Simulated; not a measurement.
# Zn14Li14, revPBE: a self-consistent calculation at fixed positions

Program: an electronic-structure code (development build), plane waves with its own PAW datasets. The cell is a slab in vacuum. It was generated, and needn't be a real material.

## Input

Lengths are in Å, energies in eV and positions fractional. Keys for the starting density, mixing and convergence are left out.

```yaml
crystal:
  lattice:
    - [4.454177, 0.0, 0.0]
    - [2.238489, 7.606431, 0.0]
    - [0.0, 0.0, 29.54585709]
  atoms:
    - { symbol: Zn, position: [0.609167, 0.661344, 0.30166352] }
    - { symbol: Zn, position: [0.863941, 0.129888, 0.36742505] }
    - { symbol: Zn, position: [0.14153, 0.584944, 0.42397466] }
    - { symbol: Zn, position: [0.293491, 0.054195, 0.48987194] }
    - { symbol: Zn, position: [0.572891, 0.482493, 0.54372356] }
    - { symbol: Zn, position: [0.864005, 0.903726, 0.60356167] }
    - { symbol: Zn, position: [0.108471, 0.408369, 0.68080655] }
    - { symbol: Zn, position: [0.369484, 0.095591, 0.31142586] }
    - { symbol: Zn, position: [0.689204, 0.517273, 0.37398199] }
    - { symbol: Zn, position: [0.970331, 0.929532, 0.44098903] }
    - { symbol: Zn, position: [0.24088, 0.38269, 0.50277737] }
    - { symbol: Zn, position: [0.409461, 0.843671, 0.56381129] }
    - { symbol: Zn, position: [0.668515, 0.319701, 0.6279512] }
    - { symbol: Zn, position: [0.957272, 0.72855, 0.69194052] }
    - { symbol: Li, position: [0.261822, 0.378136, 0.33018053] }
    - { symbol: Li, position: [0.447331, 0.822467, 0.39123151] }
    - { symbol: Li, position: [0.727459, 0.282397, 0.46105598] }
    - { symbol: Li, position: [0.98663, 0.72886, 0.51468283] }
    - { symbol: Li, position: [0.158279, 0.265433, 0.57613587] }
    - { symbol: Li, position: [0.451412, 0.711414, 0.64786533] }
    - { symbol: Li, position: [0.754433, 0.14222, 0.71231161] }
    - { symbol: Li, position: [0.768431, 0.33987, 0.28768839] }
    - { symbol: Li, position: [0.974696, 0.74228, 0.34757619] }
    - { symbol: Li, position: [0.213743, 0.244298, 0.40324824] }
    - { symbol: Li, position: [0.554755, 0.706468, 0.47813414] }
    - { symbol: Li, position: [0.800554, 0.120432, 0.53235964] }
    - { symbol: Li, position: [0.089035, 0.59401, 0.59711897] }
    - { symbol: Li, position: [0.27799, 0.061812, 0.6551945] }
kpoints:
  mp_grid: { grid: [4, 3, 1], shift: [0.5, 0.0, 0.0] }
magnetization:
  spin_polarized: false
scf:
  occupations: { method: gaussian, width: 0.0147 }
  lower_state_search: "off"
hamiltonian:
  pseudopotentials: { kind: paw }
  xc: revpbe
efield:
  axis: 3
  dipole_correction: true
  amplitude: -0.211
basis:
  ecutwfc: 420
```

## Result

- Free energy: -49392.7385 eV per cell, -1764.0264 eV per atom (its zero depends on the PAW datasets)
- Energy extrapolated to zero smearing: -49392.7376 eV per cell
- Valence electrons: 210
- k-points at the start of the run: 6
- Spin: not polarised

Electrons near each atom are the smooth valence density's integral over a sphere (radii in Å: Zn 1.40, Li 1.40). The spheres may overlap, only waves up to 11 Å⁻¹ are summed, and the values aren't ionic charges.

| Atom | Electrons |
|---|---|
| Zn 1 | 11.09 |
| Zn 2 | 11.12 |
| Zn 3 | 11.19 |
| Zn 4 | 11.26 |
| Zn 5 | 11.32 |
| Zn 6 | 11.21 |
| Zn 7 | 11.07 |
| Zn 8 | 11.02 |
| Zn 9 | 11.28 |
| Zn 10 | 11.23 |
| Zn 11 | 11.38 |
| Zn 12 | 11.25 |
| Zn 13 | 11.06 |
| Zn 14 | 11.04 |
| Li 15 | 2.89 |
| Li 16 | 2.79 |
| Li 17 | 2.74 |
| Li 18 | 2.77 |
| Li 19 | 2.76 |
| Li 20 | 2.70 |
| Li 21 | 2.38 |
| Li 22 | 2.57 |
| Li 23 | 2.80 |
| Li 24 | 2.80 |
| Li 25 | 2.74 |
| Li 26 | 2.79 |
| Li 27 | 2.80 |
| Li 28 | 2.57 |

Long-wave Fourier components of the smooth valence density, as its integral over the cell times exp(-iG·r), in electrons:

| h k l | d, Å | Re | Im |
|---|---|---|---|
| 0 0 1 | 29.546 | -150 | -5.24 |
| 0 0 2 | 14.773 | 30.1 | 3.54 |
| 0 0 3 | 9.849 | 37.6 | 2.75 |
| 0 1 0 | 7.606 | -9.73 | 2.32 |
| 0 0 4 | 7.386 | -20.0 | -6.11 |
| 0 1 1 | 7.366 | 0.96 | -5.53 |
| 0 1 -1 | 7.366 | 7.27 | 3.37 |
| 0 1 2 | 6.763 | 8.98 | 2.33 |
| 0 1 -2 | 6.763 | 2.95 | -3.27 |
| 0 1 3 | 6.020 | -8.75 | 3.83 |
| 0 1 -3 | 6.020 | -8.68 | -3.83 |
| 0 0 5 | 5.909 | -20.9 | 4.65 |
| 0 1 4 | 5.299 | -0.52 | -7.36 |
| 0 1 -4 | 5.299 | 3.83 | 5.69 |

This state isn't known to be the ground state.
